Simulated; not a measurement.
# CoN2C2Se2, LDA with spin-orbit coupling: a self-consistent calculation at fixed positions

Program: an electronic-structure code (development build), plane waves with its own PAW datasets. The cell is a known structure type with other elements put in, at an estimated volume. It was generated, and needn't be a real material.

## Input

Lengths are in Å, energies in eV and positions fractional. Keys for the starting density, mixing and convergence are left out.

```yaml
crystal:
  lattice:
    - [0.0, 3.756094, 0.0]
    - [5.452692, -1.878047, 0.0]
    - [1.924327, 0.0, -6.099843]
  atoms:
    - { symbol: Co, position: [0.0, 0.0, 0.0], spin: 3, spin_axis: [0.0, 1.0, 0.0] }
    - { symbol: "N", position: [0.8675, 0.735, 0.8301] }
    - { symbol: "N", position: [0.1325, 0.265, 0.1699] }
    - { symbol: C, position: [0.7633, 0.5266, 0.7914] }
    - { symbol: C, position: [0.2367, 0.4734, 0.2086] }
    - { symbol: Se, position: [0.6222, 0.2444, 0.7457] }
    - { symbol: Se, position: [0.3778, 0.7556, 0.2543] }
kpoints:
  mp_grid: { grid: [5, 4, 3], shift: [0.0, 0.5, 0.5] }
magnetization:
  noncollinear: true
  spin_orbit: true
scf:
  occupations: { method: fermi_dirac, width: 0.0219 }
hamiltonian:
  pseudopotentials: { kind: paw_fr }
  xc: lda
basis:
  ecutwfc: 420
```

## Result

- Free energy: -17059.2011 eV per cell, -2437.0287 eV per atom (its zero depends on the PAW datasets)
- Energy extrapolated to zero smearing: -17059.1998 eV per cell
- Valence electrons: 67
- k-points at the start of the run: 30
- Spin: spinor wavefunctions
- Total spin moment of the cell: about (-1.0, 0.0, 0.3) μB

Electrons near each atom are the smooth valence density's integral over a sphere (radii in Å: Co 1.39, N 1.02, C 1.06, Se 1.40). The spheres may overlap, only waves up to 11 Å⁻¹ are summed, and the values aren't ionic charges. The spin moments are the program's own, under a smooth weight round each atom that overlaps its neighbours', so an atom can show some of a neighbour's spin and they needn't add up to the total.

| Atom | Electrons | Spin moment (x, y, z), μB |
|---|---|---|
| Co 1 | 16.60 | -0.81, 0.02, 0.23 |
| N 2 | 5.13 | -0.06, 0.00, 0.01 |
| N 3 | 5.13 | -0.06, 0.00, 0.01 |
| C 4 | 4.73 | -0.02, 0.00, 0.00 |
| C 5 | 4.73 | -0.02, 0.00, 0.00 |
| Se 6 | 15.51 | -0.02, 0.00, 0.00 |
| Se 7 | 15.51 | -0.02, 0.00, 0.00 |

Long-wave Fourier components of the smooth valence density, as its integral over the cell times exp(-iG·r), in electrons:

| h k l | d, Å | Re | Im |
|---|---|---|---|
| 0 0 1 | 6.100 | 21.0 | 0.00 |
| 0 1 0 | 5.200 | 8.91 | 0.00 |
| 0 1 1 | 4.720 | 31.1 | 0.00 |
| 1 0 0 | 3.533 | 1.89 | 0.00 |
| 1 -1 0 | 3.533 | 1.89 | 0.00 |
| 0 1 -1 | 3.475 | -4.55 | 0.00 |
| 1 0 1 | 3.202 | -9.02 | 0.00 |
| 1 -1 -1 | 3.202 | -9.02 | 0.00 |
| 0 1 2 | 3.064 | 8.95 | 0.00 |
| 0 0 2 | 3.050 | -16.7 | 0.00 |
| 1 0 -1 | 2.930 | 38.1 | 0.00 |
| 1 -1 1 | 2.930 | 38.1 | 0.00 |
| 0 2 1 | 2.703 | 14.2 | 0.00 |
| 0 2 0 | 2.600 | -10.3 | 0.00 |

This state isn't known to be the ground state.
